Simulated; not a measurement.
# Ho2Pt6, PBE: a self-consistent calculation at fixed positions

Program: an electronic-structure code (development build), plane waves with its own PAW datasets. The cell matches entry 2310228 of the Crystallography Open Database, at 0.984 times its volume per atom.

## Input

Lengths are in Å, energies in eV and positions fractional. Keys for the starting density, mixing and convergence are left out.

```yaml
crystal:
  lattice:
    - [4.03675393, 0.0, 0.0]
    - [0.0, 4.03675393, 0.0]
    - [0.0, 0.0, 8.07350787]
  atoms:
    - { symbol: Ho, position: [0.0, 0.0, 0.0], spin: 4.0 }
    - { symbol: Ho, position: [0.0, 0.0, 0.5], spin: -4.0 }
    - { symbol: Pt, position: [0.0, 0.5, 0.25], spin: 0.0 }
    - { symbol: Pt, position: [0.0, 0.5, 0.75], spin: 0.0 }
    - { symbol: Pt, position: [0.5, 0.0, 0.25], spin: 0.0 }
    - { symbol: Pt, position: [0.5, 0.0, 0.75], spin: 0.0 }
    - { symbol: Pt, position: [0.5, 0.5, 0.0], spin: 0.0 }
    - { symbol: Pt, position: [0.5, 0.5, 0.5], spin: 0.0 }
kpoints:
  mp_grid: { grid: [5, 5, 3], shift: [0.0, 0.0, 0.5] }
magnetization:
  spin_polarized: true
scf:
  occupations: { method: gaussian, width: 0.0893 }
hamiltonian:
  pseudopotentials: { kind: paw }
  xc: pbe
basis:
  ecutwfc: 420
```

## Result

- Free energy: -97783.6479 eV per cell, -12222.9560 eV per atom (its zero depends on the PAW datasets)
- Energy extrapolated to zero smearing: -97783.6386 eV per cell
- Valence electrons: 150
- k-points at the start of the run: 38 (the crystal's symmetry wasn't imposed)
- Spin: collinear
- Total spin moment of the cell: about 0.0 μB

Electrons near each atom are the smooth valence density's integral over a sphere (radii in Å: Ho 1.40, Pt 1.40). The spheres may overlap, only waves up to 11 Å⁻¹ are summed, and the values aren't ionic charges. The spin moments are the program's own, from other spheres that don't overlap.

| Atom | Electrons | Spin moment, μB |
|---|---|---|
| Ho 1 | 19.18 | 3.86 |
| Ho 2 | 19.18 | -3.86 |
| Pt 3 | 17.08 | 0.00 |
| Pt 4 | 17.08 | 0.00 |
| Pt 5 | 17.08 | 0.00 |
| Pt 6 | 17.08 | 0.00 |
| Pt 7 | 17.08 | 0.04 |
| Pt 8 | 17.08 | -0.04 |

Long-wave Fourier components of the smooth valence density, as its integral over the cell times exp(-iG·r), in electrons:

| h k l | d, Å | Re | Im |
|---|---|---|---|
| 0 0 2 | 4.037 | 5.07 | 0.00 |
| 0 1 0 | 4.037 | 5.09 | 0.00 |
| 1 0 0 | 4.037 | 5.09 | 0.00 |
| 0 1 2 | 2.854 | 5.27 | 0.00 |
| 0 1 -2 | 2.854 | 5.27 | 0.00 |
| 1 0 2 | 2.854 | 5.27 | 0.00 |
| 1 0 -2 | 2.854 | 5.27 | 0.00 |
| 1 1 0 | 2.854 | 5.27 | 0.00 |
| 1 -1 0 | 2.854 | 5.27 | 0.00 |
| 1 1 2 | 2.331 | 70.3 | 0.00 |
| 1 1 -2 | 2.331 | 70.3 | 0.00 |
| 1 -1 2 | 2.331 | 70.3 | 0.00 |
| 1 -1 -2 | 2.331 | 70.3 | 0.00 |
| 0 0 4 | 2.018 | 57.5 | 0.00 |

This state isn't known to be the ground state. An open f shell has many self-consistent states, and a run often ends in a higher one.
